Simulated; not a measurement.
# LaO2, a composed functional: a self-consistent calculation at fixed positions

Program: an electronic-structure code (development build), plane waves with its own PAW datasets. The cell is a known structure type with other elements put in, then strained and with its atoms displaced. It was generated, and needn't be a real material.

## Input

Lengths are in Å, energies in eV and positions fractional. Keys for the starting density, mixing and convergence are left out.

```yaml
crystal:
  lattice:
    - [0.000412, 2.912442, 2.836824]
    - [2.908795, 0.008206, 2.829029]
    - [2.949652, 2.945504, -0.03265]
  atoms:
    - { symbol: La, position: [0.010575, 0.010138, 0.010155] }
    - { symbol: O, position: [0.18004, 0.292532, 0.262032] }
    - { symbol: O, position: [0.752309, 0.773393, 0.666893] }
kpoints:
  mp_grid: { grid: [5, 5, 5], shift: [0.0, 0.5, 0.0] }
magnetization:
  spin_polarized: false
scf:
  occupations: { method: fermi_dirac }
  lower_state_search: "off"
hamiltonian:
  pseudopotentials: { kind: paw }
  xc: { exchange: slater, correlation: lda }
basis:
  ecutwfc: 420
```

## Result

- Free energy: -7189.2240 eV per cell, -2396.4080 eV per atom (its zero depends on the PAW datasets)
- Energy extrapolated to zero smearing: -7189.1467 eV per cell
- Valence electrons: 23
- k-points at the start of the run: 63
- Spin: not polarised

Electrons near each atom are the smooth valence density's integral over a sphere (radii in Å: La 1.40, O 0.95). The spheres may overlap, only waves up to 11 Å⁻¹ are summed, and the values aren't ionic charges.

| Atom | Electrons |
|---|---|
| La 1 | 8.29 |
| O 2 | 5.52 |
| O 3 | 5.53 |

Long-wave Fourier components of the smooth valence density, as its integral over the cell times exp(-iG·r), in electrons:

| h k l | d, Å | Re | Im |
|---|---|---|---|
| 0 0 1 | 3.390 | 2.11 | -0.93 |
| 1 0 0 | 3.339 | 6.92 | 0.13 |
| 1 1 1 | 3.339 | 5.96 | -0.64 |
| 0 1 0 | 3.327 | 4.21 | -0.19 |
| 0 1 1 | 2.929 | -4.42 | -0.64 |
| 1 0 1 | 2.925 | -4.09 | -4.23 |
| 1 1 0 | 2.849 | -4.86 | -0.53 |
| 1 1 2 | 2.084 | 6.76 | 2.08 |
| 1 0 -1 | 2.056 | 6.96 | -0.06 |
| 1 -1 0 | 2.055 | 6.99 | 2.40 |
| 0 1 -1 | 2.049 | 6.99 | -2.51 |
| 2 1 1 | 2.032 | 6.93 | 2.17 |
| 1 2 1 | 2.028 | 7.44 | -0.26 |
| 0 1 2 | 1.776 | 3.71 | 0.60 |

This state isn't known to be the ground state.
